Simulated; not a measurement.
# N8Be4Sb4, a composed functional: a self-consistent calculation at fixed positions

Program: an electronic-structure code (development build), plane waves with its own PAW datasets. The cell is a known structure type with other elements put in, at an estimated volume. It was generated, and needn't be a real material.

## Input

Lengths are in Å, energies in eV and positions fractional. Keys for the starting density, mixing and convergence are left out.

```yaml
crystal:
  lattice:
    - [5.444878, 0.0, 0.0]
    - [0.0, 6.287264, 0.0]
    - [0.0, 0.0, 5.113393]
  atoms:
    - { symbol: "N", position: [0.083, 0.125, 0.376] }
    - { symbol: "N", position: [0.917, 0.875, 0.876] }
    - { symbol: "N", position: [0.417, 0.625, 0.876] }
    - { symbol: "N", position: [0.583, 0.375, 0.376] }
    - { symbol: Be, position: [0.083, 0.625, 0.0] }
    - { symbol: Be, position: [0.917, 0.375, 0.5] }
    - { symbol: Be, position: [0.417, 0.125, 0.5] }
    - { symbol: Be, position: [0.583, 0.875, 0.0] }
    - { symbol: "N", position: [0.083, 0.625, 0.376] }
    - { symbol: "N", position: [0.917, 0.375, 0.876] }
    - { symbol: "N", position: [0.417, 0.125, 0.876] }
    - { symbol: "N", position: [0.583, 0.875, 0.376] }
    - { symbol: Sb, position: [0.083, 0.125, 0.0] }
    - { symbol: Sb, position: [0.917, 0.875, 0.5] }
    - { symbol: Sb, position: [0.417, 0.625, 0.5] }
    - { symbol: Sb, position: [0.583, 0.375, 0.0] }
kpoints:
  mp_grid: { grid: [4, 3, 4], shift: [0.0, 0.5, 0.0] }
magnetization:
  spin_polarized: false
scf:
  occupations: { method: fermi_dirac }
  lower_state_search: "off"
hamiltonian:
  pseudopotentials: { kind: paw }
  xc: { exchange: { rpw86: 0.5, rpbe: 0.5 }, correlation: pbe }
basis:
  ecutwfc: 420
```

## Result

- Free energy: -29518.5736 eV per cell, -1844.9108 eV per atom (its zero depends on the PAW datasets)
- Energy extrapolated to zero smearing: -29518.4873 eV per cell
- Valence electrons: 108
- k-points at the start of the run: 18
- Spin: not polarised

Electrons near each atom are the smooth valence density's integral over a sphere (radii in Å: N 1.02, Be 1.31, Sb 1.40). The spheres may overlap, only waves up to 11 Å⁻¹ are summed, and the values aren't ionic charges.

| Atom | Electrons |
|---|---|
| N 1 | 5.18 |
| N 2 | 5.18 |
| N 3 | 5.18 |
| N 4 | 5.18 |
| Be 5 | 2.30 |
| Be 6 | 2.30 |
| Be 7 | 2.30 |
| Be 8 | 2.30 |
| N 9 | 5.17 |
| N 10 | 5.17 |
| N 11 | 5.17 |
| N 12 | 5.17 |
| Sb 13 | 14.24 |
| Sb 14 | 14.24 |
| Sb 15 | 14.24 |
| Sb 16 | 14.24 |

Long-wave Fourier components of the smooth valence density, as its integral over the cell times exp(-iG·r), in electrons:

| h k l | d, Å | Re | Im |
|---|---|---|---|
| 1 1 0 | 4.116 | 24.2 | 0.00 |
| 1 -1 0 | 4.116 | 24.2 | 0.00 |
| 0 1 1 | 3.967 | -0.03 | -27.5 |
| 0 1 -1 | 3.967 | 0.03 | -27.5 |
| 1 1 1 | 3.206 | 0.05 | -12.1 |
| 1 1 -1 | 3.206 | -0.05 | -12.1 |
| 1 -1 1 | 3.206 | 0.05 | -12.1 |
| 1 -1 -1 | 3.206 | -0.05 | -12.1 |
| 1 2 0 | 2.723 | -29.9 | 0.00 |
| 1 -2 0 | 2.723 | 29.9 | 0.00 |
| 2 0 0 | 2.722 | 30.2 | 0.00 |
| 0 0 2 | 2.557 | 32.3 | 24.2 |
| 2 1 0 | 2.498 | -17.6 | 0.00 |
| 2 -1 0 | 2.498 | 17.6 | 0.00 |

This state isn't known to be the ground state.
